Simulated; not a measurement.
# ZnS, PBE0: a self-consistent calculation at fixed positions

Program: an electronic-structure code (development build), plane waves with its own PAW datasets. The cell is a known structure type with other elements put in, then strained and with its atoms displaced. It was generated, and needn't be a real material.

## Input

Lengths are in Å, energies in eV and positions fractional. Keys for the starting density, mixing and convergence are left out.

```yaml
crystal:
  lattice:
    - [-0.002876, 2.81727, 2.836826]
    - [2.823761, 0.004032, 2.829918]
    - [2.828085, 2.814686, -0.000292]
  atoms:
    - { symbol: Zn, position: [0.271514, 0.283088, 0.229267] }
    - { symbol: S, position: [0.053751, 0.010507, 0.931016] }
kpoints:
  mp_grid: { grid: [3, 3, 3], shift: [0, 0, 0] }
magnetization:
  spin_polarized: false
scf:
  occupations: { method: fermi_dirac }
hamiltonian:
  pseudopotentials: { kind: paw }
  xc: pbe0
basis:
  ecutwfc: 420
```

## Result

The hybrid ran on the mesh above. Its free energy and density were then corrected to a 6×6×6 mesh, by adding the change that a PBE run showed between the two meshes.

- Free energy: -4223.4844 eV per cell, -2111.7422 eV per atom (its zero depends on the PAW datasets)
- Valence electrons: 18
- k-points at the start of the run: 14
- Spin: not polarised

Electrons near each atom are the smooth valence density's integral over a sphere (radii in Å: Zn 1.40, S 1.32). The spheres may overlap, only waves up to 11 Å⁻¹ are summed, and the values aren't ionic charges.

| Atom | Electrons |
|---|---|
| Zn 1 | 11.10 |
| S 2 | 5.38 |

Long-wave Fourier components of the smooth valence density, as its integral over the cell times exp(-iG·r), in electrons:

| h k l | d, Å | Re | Im |
|---|---|---|---|
| 1 0 0 | 3.267 | 1.69 | -9.69 |
| 0 0 1 | 3.263 | 3.91 | -7.39 |
| 1 1 1 | 3.262 | 4.88 | 8.65 |
| 0 1 0 | 3.256 | 1.23 | -8.76 |
| 1 1 0 | 2.833 | -5.51 | 1.81 |
| 0 1 1 | 2.827 | -5.94 | 1.49 |
| 1 0 1 | 2.814 | -5.81 | 0.27 |
| 1 0 -1 | 2.004 | 6.81 | -2.21 |
| 2 1 1 | 1.999 | 6.81 | -2.44 |
| 1 2 1 | 1.999 | 6.66 | -2.69 |
| 1 1 2 | 1.995 | 7.11 | -0.22 |
| 0 1 -1 | 1.994 | 6.73 | -2.49 |
| 1 -1 0 | 1.994 | 7.16 | 0.28 |
| 2 1 0 | 1.710 | 2.73 | 4.84 |

This state isn't known to be the ground state.
